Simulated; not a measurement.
# Mn6O16Ca4F, r2SCAN: a self-consistent calculation at fixed positions

Program: an electronic-structure code (development build), plane waves with its own PAW datasets. The cell is a crystal's, with a point defect. It was generated, and needn't be a real material.

## Input

Lengths are in Å, energies in eV and positions fractional. Keys for the starting density, mixing and convergence are left out.

```yaml
crystal:
  lattice:
    - [-0.033084, 6.237226, 0.09206]
    - [5.453017, -3.149752, -0.098155]
    - [3.38205, -0.165252, -9.528821]
  atoms:
    - { symbol: Mn, position: [0.252696, 0.982595, 0.989377], spin: 4.5 }
    - { symbol: Mn, position: [0.247039, 0.988906, 0.488929], spin: 4.5 }
    - { symbol: Mn, position: [0.762664, 0.998542, 0.991747], spin: 4.5 }
    - { symbol: Mn, position: [0.749197, 0.000936, 0.501946], spin: 4.5 }
    - { symbol: O, position: [0.625371, 0.250448, 0.020337], spin: 0.0 }
    - { symbol: O, position: [0.588517, 0.20937, 0.514942], spin: 0.0 }
    - { symbol: O, position: [0.40925, 0.79351, 0.477996], spin: 0.0 }
    - { symbol: O, position: [0.354576, 0.785807, 0.994185], spin: 0.0 }
    - { symbol: Ca, position: [0.706881, 0.464426, 0.158024], spin: 0.0 }
    - { symbol: Ca, position: [0.712079, 0.445147, 0.672571], spin: 0.0 }
    - { symbol: Ca, position: [0.28554, 0.555601, 0.341105], spin: 0.0 }
    - { symbol: Ca, position: [0.260938, 0.533103, 0.843093], spin: 0.0 }
    - { symbol: Mn, position: [0.979987, 0.998454, 0.266997], spin: 4.5 }
    - { symbol: Mn, position: [0.97658, 0.981521, 0.751068], spin: 4.5 }
    - { symbol: O, position: [0.306521, 0.209978, 0.289731], spin: 0.0 }
    - { symbol: O, position: [0.327081, 0.189724, 0.798378], spin: 0.0 }
    - { symbol: O, position: [0.111757, 0.787966, 0.19415], spin: 0.0 }
    - { symbol: O, position: [0.124361, 0.80479, 0.710398], spin: 0.0 }
    - { symbol: O, position: [0.704698, 0.809038, 0.202315], spin: 0.0 }
    - { symbol: O, position: [0.670281, 0.790614, 0.697647], spin: 0.0 }
    - { symbol: O, position: [0.882214, 0.190143, 0.301229], spin: 0.0 }
    - { symbol: O, position: [0.883843, 0.208577, 0.799259], spin: 0.0 }
    - { symbol: O, position: [0.126252, 0.205766, 0.063139], spin: 0.0 }
    - { symbol: O, position: [0.115905, 0.189862, 0.553303], spin: 0.0 }
    - { symbol: O, position: [0.892704, 0.801423, 0.464014], spin: 0.0 }
    - { symbol: O, position: [0.893793, 0.795002, 0.957759], spin: 0.0 }
    - { symbol: F, position: [0.680676, 0.605849, 0.900757], spin: 0.0 }
kpoints:
  mp_grid: { grid: [4, 4, 2], shift: [0.5, 0.0, 0.5] }
magnetization:
  spin_polarized: true
scf:
  occupations: { method: fermi_dirac }
hamiltonian:
  pseudopotentials: { kind: paw }
  xc: r2scan
basis:
  ecutwfc: 500
```

## Result

- Free energy: -40629.5337 eV per cell, -1504.7975 eV per atom (its zero depends on the PAW datasets)
- Energy extrapolated to zero smearing: -40629.5105 eV per cell
- Valence electrons: 233
- k-points at the start of the run: 16
- Spin: collinear

Electrons near each atom are the smooth valence density's integral over a sphere (radii in Å: Mn 1.40, O 0.95, Ca 1.40, F 0.96). The spheres may overlap, only waves up to 11 Å⁻¹ are summed, and the values aren't ionic charges. The spin moments are the program's own, from other spheres that don't overlap.

| Atom | Electrons | Spin moment, μB |
|---|---|---|
| Mn 1 | 15.71 | 2.17 |
| Mn 2 | 14.95 | 2.68 |
| Mn 3 | 14.70 | 3.03 |
| Mn 4 | 15.12 | 2.64 |
| O 5 | 5.53 | -0.49 |
| O 6 | 5.62 | -0.07 |
| O 7 | 5.68 | -0.03 |
| O 8 | 5.77 | 0.02 |
| Ca 9 | 8.71 | 0.00 |
| Ca 10 | 8.58 | 0.00 |
| Ca 11 | 8.54 | 0.00 |
| Ca 12 | 8.54 | 0.00 |
| Mn 13 | 16.23 | -2.29 |
| Mn 14 | 15.49 | -2.50 |
| O 15 | 5.73 | -0.03 |
| O 16 | 5.71 | 0.03 |
| O 17 | 5.65 | 0.04 |
| O 18 | 5.66 | -0.03 |
| O 19 | 5.77 | -0.06 |
| O 20 | 5.75 | -0.05 |
| O 21 | 5.78 | -0.03 |
| O 22 | 5.74 | 0.01 |
| O 23 | 5.61 | -0.09 |
| O 24 | 5.67 | -0.04 |
| O 25 | 5.76 | -0.02 |
| O 26 | 5.84 | -0.27 |
| F 27 | 6.81 | -0.41 |

Long-wave Fourier components of the smooth valence density, as its integral over the cell times exp(-iG·r), in electrons:

| h k l | d, Å | Re | Im |
|---|---|---|---|
| 0 0 1 | 9.493 | 5.44 | 4.37 |
| 0 1 1 | 5.324 | -10.9 | 1.17 |
| 1 -1 0 | 5.322 | 36.5 | -3.97 |
| 1 0 0 | 5.321 | 25.0 | 7.58 |
| 1 -1 -1 | 5.109 | -1.45 | -6.71 |
| 0 1 0 | 5.106 | 65.7 | 7.65 |
| 1 0 1 | 4.979 | -4.82 | 1.94 |
| 0 0 2 | 4.746 | 16.2 | 10.6 |
| 1 0 -1 | 4.365 | 4.30 | 5.04 |
| 0 1 2 | 4.287 | 29.7 | 4.96 |
| 1 -1 1 | 4.283 | 6.11 | -4.56 |
| 1 -1 -2 | 3.968 | -8.61 | -7.44 |
| 0 1 -1 | 3.965 | -5.78 | 5.58 |
| 1 0 2 | 3.847 | -10.6 | -1.10 |

This state isn't known to be the ground state.
